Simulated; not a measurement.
# ReBa2O6Ca, r2SCAN: a self-consistent calculation at fixed positions

Program: an electronic-structure code (development build), plane waves with its own PAW datasets. The cell matches entry 1529018 of the Crystallography Open Database, at 1.020 times its volume per atom.

## Input

Lengths are in Å, energies in eV and positions fractional. Keys for the starting density, mixing and convergence are left out.

```yaml
crystal:
  lattice:
    - [-2.96785401, 2.96785401, 4.21563021]
    - [2.96785401, -2.96785401, 4.21563021]
    - [2.96785401, 2.96785401, -4.21563021]
  atoms:
    - { symbol: Re, position: [0.0, 0.0, 0.0] }
    - { symbol: Ba, position: [0.75, 0.25, 0.5] }
    - { symbol: Ba, position: [0.25, 0.75, 0.5] }
    - { symbol: O, position: [0.257, 0.212, 0.469] }
    - { symbol: O, position: [0.212, 0.743, 0.955] }
    - { symbol: O, position: [0.743, 0.788, 0.531] }
    - { symbol: O, position: [0.788, 0.257, 0.045] }
    - { symbol: O, position: [0.231, 0.231, 0.0] }
    - { symbol: O, position: [0.769, 0.769, 0.0] }
    - { symbol: Ca, position: [0.5, 0.5, 0.0] }
kpoints:
  mp_grid: { grid: [4, 4, 4], shift: [0.5, 0.5, 0.5] }
magnetization:
  spin_polarized: false
scf:
  occupations: { method: fermi_dirac }
  lower_state_search: "off"
hamiltonian:
  pseudopotentials: { kind: paw }
  xc: r2scan
basis:
  ecutwfc: 500
```

## Result

- Free energy: -28054.8464 eV per cell, -2805.4846 eV per atom (its zero depends on the PAW datasets)
- Energy extrapolated to zero smearing: -28054.7703 eV per cell
- Valence electrons: 81
- k-points at the start of the run: 12
- Spin: not polarised

Electrons near each atom are the smooth valence density's integral over a sphere (radii in Å: Re 1.40, Ba 1.40, O 0.95, Ca 1.40). The spheres may overlap, only waves up to 11 Å⁻¹ are summed, and the values aren't ionic charges.

| Atom | Electrons |
|---|---|
| Re 1 | 14.23 |
| Ba 2 | 7.35 |
| Ba 3 | 7.35 |
| O 4 | 5.71 |
| O 5 | 5.71 |
| O 6 | 5.71 |
| O 7 | 5.71 |
| O 8 | 5.72 |
| O 9 | 5.72 |
| Ca 10 | 8.84 |

Long-wave Fourier components of the smooth valence density, as the integral over the cell of the density times exp(-iG·r), in electrons:

| h k l | d, Å | Re | Im |
|---|---|---|---|
| 0 1 0 | 4.854 | 7.07 | 0.00 |
| 0 1 -1 | 4.854 | 7.07 | 0.00 |
| 1 0 0 | 4.854 | 7.07 | 0.00 |
| 1 0 -1 | 4.854 | 7.07 | 0.00 |
| 1 1 -1 | 4.216 | 17.6 | 0.00 |
| 0 0 1 | 4.197 | 17.0 | 0.00 |
| 1 -1 0 | 4.197 | 17.0 | 0.00 |
| 0 2 -1 | 2.974 | 11.3 | 0.00 |
| 1 1 -2 | 2.974 | 11.3 | 0.00 |
| 1 1 0 | 2.974 | 11.3 | 0.00 |
| 2 0 -1 | 2.974 | 11.3 | 0.00 |
| 1 -1 1 | 2.968 | 12.2 | 0.00 |
| 1 -1 -1 | 2.968 | 12.2 | 0.00 |
| 1 2 -2 | 2.540 | 0.43 | 0.00 |

This state isn't known to be the ground state.
